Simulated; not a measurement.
# TlHgCo2Pd4Mo2, r2SCAN: a self-consistent calculation at fixed positions

Program: an electronic-structure code (development build), plane waves with its own PAW datasets. The cell is a stack of two films. It was generated, and needn't be a real material.

## Input

Lengths are in Å, energies in eV and positions fractional. Keys for the starting density, mixing and convergence are left out.

```yaml
crystal:
  lattice:
    - [3.867269, 0.040053, -0.119071]
    - [0.039664, 3.862759, -0.062987]
    - [-0.386199, -0.206301, 12.025012]
  atoms:
    - { symbol: Tl, position: [0.51157, 0.538655, 0.222884] }
    - { symbol: Hg, position: [0.987469, 0.017673, 0.084569] }
    - { symbol: Co, position: [0.972591, 0.554088, 0.404394] }
    - { symbol: Co, position: [0.951128, 0.563091, 0.744968] }
    - { symbol: Pd, position: [0.968244, 0.052647, 0.56865] }
    - { symbol: Pd, position: [0.950998, 0.073741, 0.896176] }
    - { symbol: Pd, position: [0.494211, 0.0097, 0.427809] }
    - { symbol: Pd, position: [0.509852, 0.076385, 0.765628] }
    - { symbol: Mo, position: [0.441774, 0.59218, 0.578434] }
    - { symbol: Mo, position: [0.519219, 0.547504, 0.910485] }
kpoints:
  mp_grid: { grid: [5, 5, 2], shift: [0.5, 0.5, 0.5] }
magnetization:
  spin_polarized: false
scf:
  occupations: { method: cold, width: 0.0491 }
  lower_state_search: "off"
hamiltonian:
  pseudopotentials: { kind: paw }
  xc: r2scan
basis:
  ecutwfc: 500
```

## Result

- Free energy: -73419.8313 eV per cell, -7341.9831 eV per atom (its zero depends on the PAW datasets)
- Energy extrapolated to zero smearing: -73419.8301 eV per cell
- Valence electrons: 167
- k-points at the start of the run: 25
- Spin: not polarised

Electrons near each atom are the smooth valence density's integral over a sphere (radii in Å: Tl 1.40, Hg 1.40, Co 1.39, Pd 1.40, Mo 1.40). The spheres may overlap, only waves up to 11 Å⁻¹ are summed, and the values aren't ionic charges.

| Atom | Electrons |
|---|---|
| Tl 1 | 11.28 |
| Hg 2 | 18.79 |
| Co 3 | 16.43 |
| Co 4 | 16.64 |
| Pd 5 | 17.52 |
| Pd 6 | 18.03 |
| Pd 7 | 17.49 |
| Pd 8 | 17.71 |
| Mo 9 | 12.51 |
| Mo 10 | 12.53 |

Long-wave Fourier components of the smooth valence density, as its integral over the cell times exp(-iG·r), in electrons:

| h k l | d, Å | Re | Im |
|---|---|---|---|
| 0 0 1 | 12.003 | -11.9 | 26.3 |
| 0 0 2 | 6.001 | 8.75 | 14.5 |
| 0 0 3 | 4.001 | -18.2 | -16.7 |
| 1 0 0 | 3.861 | 14.3 | 13.4 |
| 0 1 0 | 3.861 | 14.2 | 0.84 |
| 1 0 -1 | 3.744 | 13.6 | 1.02 |
| 0 1 -1 | 3.711 | 2.86 | -13.4 |
| 0 1 1 | 3.641 | 14.5 | -2.44 |
| 1 0 1 | 3.610 | 2.74 | 7.32 |
| 1 0 -2 | 3.343 | 19.5 | 6.22 |
| 0 1 -2 | 3.296 | 20.1 | 6.39 |
| 0 1 2 | 3.200 | 21.9 | -8.90 |
| 1 0 2 | 3.159 | 7.51 | -11.3 |
| 0 0 4 | 3.001 | -9.70 | 3.92 |

This state isn't known to be the ground state.
